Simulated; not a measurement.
# O2S2La2Ti2, RPBE: a self-consistent calculation at fixed positions

Program: an electronic-structure code (development build), plane waves with its own PAW datasets. The cell is a known structure type with other elements put in, at an estimated volume. It was generated, and needn't be a real material.

## Input

Lengths are in Å, energies in eV and positions fractional. Keys for the starting density, mixing and convergence are left out.

```yaml
crystal:
  lattice:
    - [4.08343728, 0.0, 0.0]
    - [0.0, 4.08343728, 0.0]
    - [0.0, 0.0, 8.70325646]
  atoms:
    - { symbol: O, position: [0.25, 0.75, 0.0] }
    - { symbol: O, position: [0.75, 0.25, 0.0] }
    - { symbol: S, position: [0.25, 0.25, 0.661] }
    - { symbol: S, position: [0.75, 0.75, 0.339] }
    - { symbol: La, position: [0.25, 0.25, 0.1478] }
    - { symbol: La, position: [0.75, 0.75, 0.8522] }
    - { symbol: Ti, position: [0.25, 0.75, 0.5] }
    - { symbol: Ti, position: [0.75, 0.25, 0.5] }
kpoints:
  mp_grid: { grid: [5, 5, 2], shift: [0.0, 0.0, 0.5] }
magnetization:
  spin_polarized: false
scf:
  occupations: { method: gaussian, width: 0.0843 }
  lower_state_search: "off"
hamiltonian:
  pseudopotentials: { kind: paw }
  xc: rpbe
basis:
  ecutwfc: 420
```

## Result

- Free energy: -20489.4849 eV per cell, -2561.1856 eV per atom (its zero depends on the PAW datasets)
- Energy extrapolated to zero smearing: -20489.4693 eV per cell
- Valence electrons: 70
- k-points at the start of the run: 6
- Spin: not polarised

Electrons near each atom are the smooth valence density's integral over a sphere (radii in Å: O 0.95, S 1.32, La 1.40, Ti 1.40). The spheres may overlap, only waves up to 11 Å⁻¹ are summed, and the values aren't ionic charges.

| Atom | Electrons |
|---|---|
| O 1 | 5.69 |
| O 2 | 5.69 |
| S 3 | 5.53 |
| S 4 | 5.53 |
| La 5 | 8.26 |
| La 6 | 8.26 |
| Ti 7 | 11.10 |
| Ti 8 | 11.10 |

Long-wave Fourier components of the smooth valence density, as its integral over the cell times exp(-iG·r), in electrons:

| h k l | d, Å | Re | Im |
|---|---|---|---|
| 0 0 1 | 8.703 | -5.01 | 0.00 |
| 0 0 2 | 4.352 | 22.2 | 0.00 |
| 0 1 1 | 3.697 | -2.81 | 0.00 |
| 0 1 -1 | 3.697 | 2.81 | 0.00 |
| 1 0 1 | 3.697 | -2.81 | 0.00 |
| 1 0 -1 | 3.697 | 2.81 | 0.00 |
| 0 1 2 | 2.978 | -12.2 | 0.00 |
| 0 1 -2 | 2.978 | 12.2 | 0.00 |
| 1 0 2 | 2.978 | -12.2 | 0.00 |
| 1 0 -2 | 2.978 | 12.2 | 0.00 |
| 0 0 3 | 2.901 | -7.65 | 0.00 |
| 1 1 0 | 2.887 | 10.4 | 0.00 |
| 1 -1 0 | 2.887 | -10.4 | 0.00 |
| 1 1 1 | 2.740 | -6.68 | 0.00 |

This state isn't known to be the ground state.
